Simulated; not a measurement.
# Bi2Se3, PBE: a self-consistent calculation at fixed positions

Program: an electronic-structure code (development build), plane waves with its own PAW datasets. The cell is a known structure type with other elements put in, then strained and with its atoms displaced. It was generated, and needn't be a real material.

## Input

Lengths are in Å, energies in eV and positions fractional. Keys for the starting density, mixing and convergence are left out.

```yaml
crystal:
  lattice:
    - [4.189822, -0.011477, 0.023526]
    - [-2.104851, 3.635814, -0.000986]
    - [-2.0436, 1.244658, 9.716366]
  atoms:
    - { symbol: Bi, position: [0.451201, 0.59573, 0.233326] }
    - { symbol: Bi, position: [0.501317, 0.279963, 0.805806] }
    - { symbol: Se, position: [0.25166, 0.765231, 0.63266] }
    - { symbol: Se, position: [0.843422, 0.272301, 0.396084] }
    - { symbol: Se, position: [0.000246, 0.038245, 0.996405] }
kpoints:
  mp_grid: { grid: [5, 5, 2], shift: [0.0, 0.0, 0.5] }
magnetization:
  spin_polarized: false
scf:
  occupations: { method: fermi_dirac }
  lower_state_search: "off"
hamiltonian:
  pseudopotentials: { kind: paw }
  xc: pbe
basis:
  ecutwfc: 420
```

## Result

- Free energy: -41201.6590 eV per cell, -8240.3318 eV per atom (its zero depends on the PAW datasets)
- Energy extrapolated to zero smearing: -41201.6573 eV per cell
- Valence electrons: 78
- k-points at the start of the run: 25
- Spin: not polarised

Electrons near each atom are the smooth valence density's integral over a sphere (radii in Å: Bi 1.40, Se 1.40). The spheres may overlap, only waves up to 11 Å⁻¹ are summed, and the values aren't ionic charges.

| Atom | Electrons |
|---|---|
| Bi 1 | 12.64 |
| Bi 2 | 12.68 |
| Se 3 | 14.91 |
| Se 4 | 14.87 |
| Se 5 | 14.92 |

Long-wave Fourier components of the smooth valence density, as its integral over the cell times exp(-iG·r), in electrons:

| h k l | d, Å | Re | Im |
|---|---|---|---|
| 0 0 1 | 9.724 | -0.92 | 1.66 |
| 0 0 2 | 4.862 | -3.73 | 5.05 |
| 1 -1 -1 | 3.607 | 9.91 | 3.19 |
| 0 1 0 | 3.600 | 1.79 | -6.59 |
| 1 0 0 | 3.598 | 0.54 | -4.71 |
| 1 -1 0 | 3.535 | -3.87 | 5.18 |
| 0 1 1 | 3.527 | 8.31 | 3.93 |
| 1 0 -1 | 3.503 | -9.24 | 3.59 |
| 1 0 1 | 3.259 | 14.4 | -3.78 |
| 1 -1 -2 | 3.246 | 2.39 | 2.10 |
| 0 1 -1 | 3.242 | 12.9 | -11.2 |
| 0 0 3 | 3.241 | 15.0 | 0.91 |
| 1 -1 1 | 3.096 | 44.6 | -8.04 |
| 0 1 2 | 3.090 | 45.7 | -6.66 |

This state isn't known to be the ground state.
